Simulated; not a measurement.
# As4V2, r2SCAN with spin-orbit coupling: a self-consistent calculation at fixed positions

Program: an electronic-structure code (development build), plane waves with its own PAW datasets. The cell is a known structure type with other elements put in, at an estimated volume. It was generated, and needn't be a real material.

## Input

Lengths are in Å, energies in eV and positions fractional. Keys for the starting density, mixing and convergence are left out.

```yaml
crystal:
  lattice:
    - [-3.041046, 3.041046, 2.615454]
    - [3.041046, -3.041046, 2.615454]
    - [3.041046, 3.041046, -2.615454]
  atoms:
    - { symbol: As, position: [0.65568, 0.15568, 0.81136] }
    - { symbol: As, position: [0.15568, 0.34432, 0.5] }
    - { symbol: As, position: [0.34432, 0.84432, 0.18864] }
    - { symbol: As, position: [0.84432, 0.65568, 0.5] }
    - { symbol: V, position: [0.25, 0.25, 0.0] }
    - { symbol: V, position: [0.75, 0.75, 0.0] }
kpoints:
  mp_grid: { grid: [5, 5, 4], shift: [0.0, 0.0, 0.5] }
magnetization:
  noncollinear: true
  spin_orbit: true
scf:
  occupations: { method: fermi_dirac }
hamiltonian:
  pseudopotentials: { kind: paw_fr }
  xc: r2scan
basis:
  ecutwfc: 500
```

## Result

- Free energy: -25280.2547 eV per cell, -4213.3758 eV per atom (its zero depends on the PAW datasets)
- Energy extrapolated to zero smearing: -25280.1831 eV per cell
- Valence electrons: 86
- k-points at the start of the run: 30
- Spin: spinor wavefunctions, with every site's spin moment under 0.01 μB

Electrons near each atom are the smooth valence density's integral over a sphere (radii in Å: As 1.40, V 1.40). The spheres may overlap, only waves up to 11 Å⁻¹ are summed, and the values aren't ionic charges.

| Atom | Electrons |
|---|---|
| As 1 | 14.13 |
| As 2 | 14.13 |
| As 3 | 14.13 |
| As 4 | 14.13 |
| V 5 | 12.38 |
| V 6 | 12.38 |

Long-wave Fourier components of the smooth valence density, as its integral over the cell times exp(-iG·r), in electrons:

| h k l | d, Å | Re | Im |
|---|---|---|---|
| 1 -1 0 | 4.301 | 5.42 | 0.00 |
| 0 0 1 | 4.301 | 5.42 | 0.00 |
| 1 -1 -1 | 3.041 | 1.65 | 0.00 |
| 1 -1 1 | 3.041 | 1.65 | 0.00 |
| 1 1 -1 | 2.615 | 21.5 | 0.00 |
| 0 1 1 | 2.413 | 26.2 | 0.00 |
| 1 -2 0 | 2.413 | -26.2 | 0.00 |
| 2 -1 -1 | 2.413 | -26.2 | 0.00 |
| 0 1 -2 | 2.413 | -26.2 | 0.00 |
| 1 0 1 | 2.413 | -26.2 | 0.00 |
| 1 0 -2 | 2.413 | 26.2 | 0.00 |
| 1 -2 1 | 2.413 | 26.2 | 0.00 |
| 2 -1 0 | 2.413 | 26.2 | 0.00 |
| 0 2 -1 | 2.235 | -22.7 | 0.00 |

This state isn't known to be the ground state.
